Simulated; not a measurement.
# SnErPd2, a composed functional: a self-consistent calculation at fixed positions

Program: an electronic-structure code (development build), plane waves with its own PAW datasets. The cell matches entry 1524842 of the Crystallography Open Database, at 0.963 times its volume per atom.

## Input

Lengths are in Å, energies in eV and positions fractional. Keys for the starting density, mixing and convergence are left out.

```yaml
crystal:
  lattice:
    - [0.0, 3.30441112, 3.30441112]
    - [3.30441112, 0.0, 3.30441112]
    - [3.30441112, 3.30441112, 0.0]
  atoms:
    - { symbol: Sn, position: [0.5, 0.5, 0.5] }
    - { symbol: Er, position: [0.0, 0.0, 0.0] }
    - { symbol: Pd, position: [0.25, 0.25, 0.25] }
    - { symbol: Pd, position: [0.75, 0.75, 0.75] }
kpoints:
  mp_grid: { grid: [5, 5, 5], shift: [0.0, 0.0, 0.0] }
magnetization:
  spin_polarized: false
scf:
  occupations: { method: fermi_dirac }
  lower_state_search: "off"
hamiltonian:
  pseudopotentials: { kind: paw }
  xc: { exchange: { rpbe: 0.67, pbe: 0.33 }, correlation: lyp }
basis:
  ecutwfc: 420
```

## Result

- Free energy: -32062.7738 eV per cell, -8015.6934 eV per atom (its zero depends on the PAW datasets)
- Energy extrapolated to zero smearing: -32062.4718 eV per cell
- Valence electrons: 72
- k-points at the start of the run: 10
- Spin: not polarised

Electrons near each atom are the smooth valence density's integral over a sphere (radii in Å: Sn 1.40, Er 1.40, Pd 1.40). The spheres may overlap, only waves up to 11 Å⁻¹ are summed, and the values aren't ionic charges.

| Atom | Electrons |
|---|---|
| Sn 1 | 12.41 |
| Er 2 | 20.22 |
| Pd 3 | 17.42 |
| Pd 4 | 17.42 |

Long-wave Fourier components of the smooth valence density, as its integral over the cell times exp(-iG·r), in electrons:

| h k l | d, Å | Re | Im |
|---|---|---|---|
| 0 1 0 | 3.816 | 6.89 | 0.00 |
| 1 0 0 | 3.816 | 6.89 | 0.00 |
| 1 1 1 | 3.816 | 6.89 | 0.00 |
| 0 0 1 | 3.816 | 6.89 | 0.00 |
| 1 1 0 | 3.304 | -0.83 | 0.00 |
| 0 1 1 | 3.304 | -0.83 | 0.00 |
| 1 0 1 | 3.304 | -0.83 | 0.00 |
| 1 -1 0 | 2.337 | 36.6 | 0.00 |
| 1 2 1 | 2.337 | 36.6 | 0.00 |
| 2 1 1 | 2.337 | 36.6 | 0.00 |
| 0 1 -1 | 2.337 | 36.6 | 0.00 |
| 1 0 -1 | 2.337 | 36.6 | 0.00 |
| 1 1 2 | 2.337 | 36.6 | 0.00 |
| 2 2 1 | 1.993 | 5.03 | 0.00 |

This state isn't known to be the ground state.
